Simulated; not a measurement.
# Nd4SnZn10, a composed functional: a self-consistent calculation at fixed positions

Program: an electronic-structure code (development build), plane waves with its own PAW datasets. The cell is a crystal's, with a point defect. It was generated, and needn't be a real material.

## Input

Lengths are in Å, energies in eV and positions fractional. Keys for the starting density, mixing and convergence are left out.

```yaml
crystal:
  lattice:
    - [4.337482, -0.016999, -0.004792]
    - [2.200279, -8.068061, -0.052288]
    - [0.009763, -0.054794, -8.897501]
  atoms:
    - { symbol: Nd, position: [0.806396, 0.392187, 0.751295] }
    - { symbol: Nd, position: [0.199033, 0.580197, 0.261922] }
    - { symbol: Nd, position: [0.983033, 0.010561, 0.996815] }
    - { symbol: Nd, position: [0.990141, 0.980922, 0.526091] }
    - { symbol: Sn, position: [0.541128, 0.892932, 0.21628] }
    - { symbol: Zn, position: [0.181022, 0.628589, 0.885921] }
    - { symbol: Zn, position: [0.825624, 0.39065, 0.369441] }
    - { symbol: Zn, position: [0.805168, 0.372843, 0.145562] }
    - { symbol: Zn, position: [0.17163, 0.627872, 0.579735] }
    - { symbol: Zn, position: [0.356068, 0.294911, 0.003357] }
    - { symbol: Zn, position: [0.658937, 0.704482, 0.453381] }
    - { symbol: Zn, position: [0.647078, 0.697252, 0.0204] }
    - { symbol: Zn, position: [0.326006, 0.288294, 0.523712] }
    - { symbol: Zn, position: [0.610306, 0.781151, 0.743042] }
    - { symbol: Zn, position: [0.407931, 0.209875, 0.252739] }
kpoints:
  mp_grid: { grid: [4, 3, 2], shift: [0.5, 0.0, 0.5] }
magnetization:
  spin_polarized: false
scf:
  occupations: { method: fermi_dirac }
  lower_state_search: "off"
hamiltonian:
  pseudopotentials: { kind: paw }
  xc:
    exchange: { pbe: { weight: 1.0, kappa: 0.537, mu: 0.141 } }
    correlation: pbe
basis:
  ecutwfc: 420
```

## Result

- Free energy: -67722.5993 eV per cell, -4514.8400 eV per atom (its zero depends on the PAW datasets)
- Energy extrapolated to zero smearing: -67721.3216 eV per cell
- Valence electrons: 190
- k-points at the start of the run: 12
- Spin: not polarised

Electrons near each atom are the smooth valence density's integral over a sphere (radii in Å: Nd 1.40, Sn 1.40, Zn 1.40). The spheres may overlap, only waves up to 11 Å⁻¹ are summed, and the values aren't ionic charges.

| Atom | Electrons |
|---|---|
| Nd 1 | 11.51 |
| Nd 2 | 11.67 |
| Nd 3 | 11.51 |
| Nd 4 | 11.46 |
| Sn 5 | 12.60 |
| Zn 6 | 11.32 |
| Zn 7 | 11.79 |
| Zn 8 | 11.82 |
| Zn 9 | 11.42 |
| Zn 10 | 11.38 |
| Zn 11 | 11.56 |
| Zn 12 | 11.56 |
| Zn 13 | 11.31 |
| Zn 14 | 11.22 |
| Zn 15 | 11.50 |

Long-wave Fourier components of the smooth valence density, as its integral over the cell times exp(-iG·r), in electrons:

| h k l | d, Å | Re | Im |
|---|---|---|---|
| 0 0 1 | 8.897 | -0.34 | -18.2 |
| 0 1 0 | 8.059 | -26.0 | 7.78 |
| 0 1 1 | 6.010 | -12.1 | -4.08 |
| 0 1 -1 | 5.937 | 19.6 | 0.01 |
| 0 0 2 | 4.449 | 11.0 | -4.62 |
| 1 1 0 | 4.197 | -14.0 | -2.35 |
| 1 0 0 | 4.180 | -6.97 | 4.90 |
| 0 2 0 | 4.029 | -23.0 | 9.29 |
| 0 1 2 | 3.915 | 3.16 | -7.70 |
| 0 1 -2 | 3.874 | 11.1 | 9.93 |
| 1 1 1 | 3.803 | -0.92 | 9.22 |
| 1 1 -1 | 3.788 | 5.28 | -13.4 |
| 1 0 -1 | 3.785 | -8.50 | -9.49 |
| 1 0 1 | 3.782 | -3.20 | 14.9 |

This state isn't known to be the ground state.
